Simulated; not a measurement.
# F6CrHg, r2SCAN: a self-consistent calculation at fixed positions

Program: an electronic-structure code (development build), plane waves with its own PAW datasets. The cell is a slab in vacuum. It was generated, and needn't be a real material.

## Input

Lengths are in Å, energies in eV and positions fractional. Keys for the starting density, mixing and convergence are left out.

```yaml
crystal:
  lattice:
    - [5.104002, 0.0, 0.0]
    - [0.139134, -5.49192, 0.0]
    - [0.0, 0.0, 12.91835]
  atoms:
    - { symbol: F, position: [0.941724, 0.562982, 0.163425] }
    - { symbol: F, position: [0.504301, 0.445423, 0.260442] }
    - { symbol: F, position: [0.51392, 0.666605, 0.076813] }
    - { symbol: F, position: [0.349932, 0.884988, 0.258072] }
    - { symbol: F, position: [0.768298, 0.00468, 0.170927] }
    - { symbol: F, position: [0.307236, 0.143769, 0.034381] }
    - { symbol: Cr, position: [0.653661, 0.703867, 0.196283] }
    - { symbol: Hg, position: [0.16153, 0.2359, 0.208496] }
kpoints:
  mp_grid: { grid: [4, 4, 1], shift: [0.0, 0.0, 0.0] }
magnetization:
  spin_polarized: false
scf:
  occupations: { method: fermi_dirac }
  lower_state_search: "off"
hamiltonian:
  pseudopotentials: { kind: paw }
  xc: r2scan
basis:
  ecutwfc: 500
```

## Result

- Free energy: -22065.0642 eV per cell, -2758.1330 eV per atom (its zero depends on the PAW datasets)
- Energy extrapolated to zero smearing: -22064.8880 eV per cell
- Valence electrons: 76
- k-points at the start of the run: 10
- Spin: not polarised

Electrons near each atom are the smooth valence density's integral over a sphere (radii in Å: F 0.96, Cr 1.40, Hg 1.40). The spheres may overlap, only waves up to 11 Å⁻¹ are summed, and the values aren't ionic charges.

| Atom | Electrons |
|---|---|
| F 1 | 6.79 |
| F 2 | 6.74 |
| F 3 | 6.66 |
| F 4 | 6.70 |
| F 5 | 6.70 |
| F 6 | 6.54 |
| Cr 7 | 15.29 |
| Hg 8 | 18.33 |

Long-wave Fourier components of the smooth valence density, as its integral over the cell times exp(-iG·r), in electrons:

| h k l | d, Å | Re | Im |
|---|---|---|---|
| 0 0 1 | 12.918 | 28.7 | -61.7 |
| 0 0 2 | 6.459 | -34.8 | -34.7 |
| 0 1 0 | 5.492 | -1.63 | -0.69 |
| 1 0 0 | 5.102 | -10.3 | -6.60 |
| 0 1 1 | 5.054 | 0.73 | 3.29 |
| 0 1 -1 | 5.054 | 0.49 | -2.48 |
| 1 0 1 | 4.746 | -6.77 | 4.37 |
| 1 0 -1 | 4.746 | -0.64 | -7.22 |
| 0 0 3 | 4.306 | -24.6 | 19.3 |
| 0 1 2 | 4.184 | 6.47 | 2.33 |
| 0 1 -2 | 4.184 | 0.38 | -1.06 |
| 1 0 2 | 4.004 | 3.81 | -1.35 |
| 1 0 -2 | 4.004 | -5.58 | 0.84 |
| 1 1 0 | 3.786 | -20.0 | -22.0 |

This state isn't known to be the ground state.
